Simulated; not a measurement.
# Ti2Cd, HSE06: a self-consistent calculation at fixed positions

Program: an electronic-structure code (development build), plane waves with its own PAW datasets. The cell is strained, with displaced atoms. It was generated, and needn't be a real material.

## Input

Lengths are in Å, energies in eV and positions fractional. Keys for the starting density, mixing and convergence are left out.

```yaml
crystal:
  lattice:
    - [-0.015385, 2.948593, 0.033671]
    - [2.831154, -0.015385, -0.010826]
    - [1.43324, 1.387744, -6.513722]
  atoms:
    - { symbol: Ti, position: [0.347379, 0.331034, 0.341131], spin: 1.0 }
    - { symbol: Ti, position: [0.711018, 0.686724, 0.65157], spin: -1.0 }
    - { symbol: Cd, position: [0.981673, 0.948808, 0.006991], spin: 0.0 }
kpoints:
  mp_grid: { grid: [6, 6, 3], shift: [0, 0, 0] }
magnetization:
  spin_polarized: true
scf:
  occupations: { method: fermi_dirac }
hamiltonian:
  pseudopotentials: { kind: paw }
  xc: hse06
basis:
  ecutwfc: 420
```

## Result

- Free energy: -13256.2032 eV per cell, -4418.7344 eV per atom (its zero depends on the PAW datasets)
- Energy extrapolated to zero smearing: -13256.1755 eV per cell
- Valence electrons: 44
- k-points at the start of the run: 56
- Spin: collinear
- Total spin moment of the cell: about 0.0 μB

Electrons near each atom are the smooth valence density's integral over a sphere (radii in Å: Ti 1.40, Cd 1.40). The spheres may overlap, only waves up to 11 Å⁻¹ are summed, and the values aren't ionic charges. The spin moments are the program's own, from other spheres that don't overlap.

| Atom | Electrons | Spin moment, μB |
|---|---|---|
| Ti 1 | 10.85 | 0.62 |
| Ti 2 | 10.81 | -0.64 |
| Cd 3 | 18.98 | 0.00 |

Long-wave Fourier components of the smooth valence density, as its integral over the cell times exp(-iG·r), in electrons:

| h k l | d, Å | Re | Im |
|---|---|---|---|
| 0 0 1 | 6.524 | 6.22 | -1.08 |
| 0 0 2 | 3.262 | 8.61 | -1.50 |
| 1 0 0 | 2.890 | 7.38 | 2.57 |
| 1 0 1 | 2.861 | 5.93 | 2.09 |
| 0 1 1 | 2.771 | 5.57 | 3.73 |
| 0 1 0 | 2.762 | 6.21 | 4.34 |
| 1 0 -1 | 2.467 | 23.0 | -0.61 |
| 1 0 2 | 2.414 | 22.9 | -1.31 |
| 0 1 2 | 2.381 | 22.4 | 2.47 |
| 0 1 -1 | 2.365 | 21.7 | 3.06 |
| 0 0 3 | 2.175 | 20.3 | -0.62 |
| 1 -1 0 | 2.053 | 19.1 | -3.21 |
| 1 1 1 | 2.031 | 18.2 | 1.50 |
| 1 0 -2 | 1.977 | 2.52 | 3.30 |

This state isn't known to be the ground state.
